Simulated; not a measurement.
# BiRb2NaF6, PBE with spin-orbit coupling: a self-consistent calculation at fixed positions

Program: an electronic-structure code (development build), plane waves with its own PAW datasets. The cell is strained, with displaced atoms. It was generated, and needn't be a real material.

## Input

Lengths are in Å, energies in eV and positions fractional. Keys for the starting density, mixing and convergence are left out.

```yaml
crystal:
  lattice:
    - [-0.010354, 4.531411, 4.52707]
    - [4.530493, -0.000732, 4.517448]
    - [4.543627, 4.534923, -0.013866]
  atoms:
    - { symbol: Bi, position: [0.02579, 0.001838, 0.000102] }
    - { symbol: Rb, position: [0.243982, 0.259233, 0.254871] }
    - { symbol: Rb, position: [0.763099, 0.760273, 0.727956] }
    - { symbol: Na, position: [0.515165, 0.500134, 0.495258] }
    - { symbol: F, position: [0.735067, 0.232802, 0.266324] }
    - { symbol: F, position: [0.271006, 0.731683, 0.241624] }
    - { symbol: F, position: [0.258824, 0.72229, 0.741895] }
    - { symbol: F, position: [0.769834, 0.250018, 0.757382] }
    - { symbol: F, position: [0.240092, 0.226951, 0.759394] }
    - { symbol: F, position: [0.763973, 0.750191, 0.250454] }
kpoints:
  mp_grid: { grid: [4, 4, 4], shift: [0.5, 0.0, 0.0] }
magnetization:
  noncollinear: true
  spin_orbit: true
scf:
  occupations: { method: fermi_dirac }
hamiltonian:
  pseudopotentials: { kind: paw_fr }
  xc: pbe
basis:
  ecutwfc: 420
```

## Result

- Free energy: -25319.4194 eV per cell, -2531.9419 eV per atom (its zero depends on the PAW datasets)
- Energy extrapolated to zero smearing: -25319.4194 eV per cell
- Valence electrons: 84
- k-points at the start of the run: 32
- Spin: spinor wavefunctions, with every site's spin moment under 0.01 μB

Electrons near each atom are the smooth valence density's integral over a sphere (radii in Å: Bi 1.40, Rb 1.40, Na 1.40, F 0.96). The spheres may overlap, only waves up to 11 Å⁻¹ are summed, and the values aren't ionic charges.

| Atom | Electrons |
|---|---|
| Bi 1 | 12.81 |
| Rb 2 | 7.44 |
| Rb 3 | 7.44 |
| Na 4 | 8.47 |
| F 5 | 6.68 |
| F 6 | 6.69 |
| F 7 | 6.67 |
| F 8 | 6.68 |
| F 9 | 6.75 |
| F 10 | 6.68 |

Long-wave Fourier components of the smooth valence density, as its integral over the cell times exp(-iG·r), in electrons:

| h k l | d, Å | Re | Im |
|---|---|---|---|
| 0 0 1 | 5.248 | 2.52 | -0.34 |
| 1 0 0 | 5.243 | 4.26 | -1.07 |
| 0 1 0 | 5.228 | 3.41 | -0.02 |
| 1 1 1 | 5.227 | 6.24 | -1.42 |
| 0 1 1 | 4.542 | 19.0 | 0.00 |
| 1 0 1 | 4.534 | 18.9 | -1.65 |
| 1 1 0 | 4.529 | 18.8 | -1.12 |
| 1 0 -1 | 3.216 | 12.6 | -5.10 |
| 1 1 2 | 3.210 | 12.9 | -2.04 |
| 1 -1 0 | 3.208 | 13.0 | 0.98 |
| 0 1 -1 | 3.206 | 12.7 | -1.19 |
| 2 1 1 | 3.203 | 12.6 | -0.50 |
| 1 2 1 | 3.199 | 13.2 | -7.16 |
| 0 1 2 | 2.742 | 5.37 | -0.16 |

This state isn't known to be the ground state.
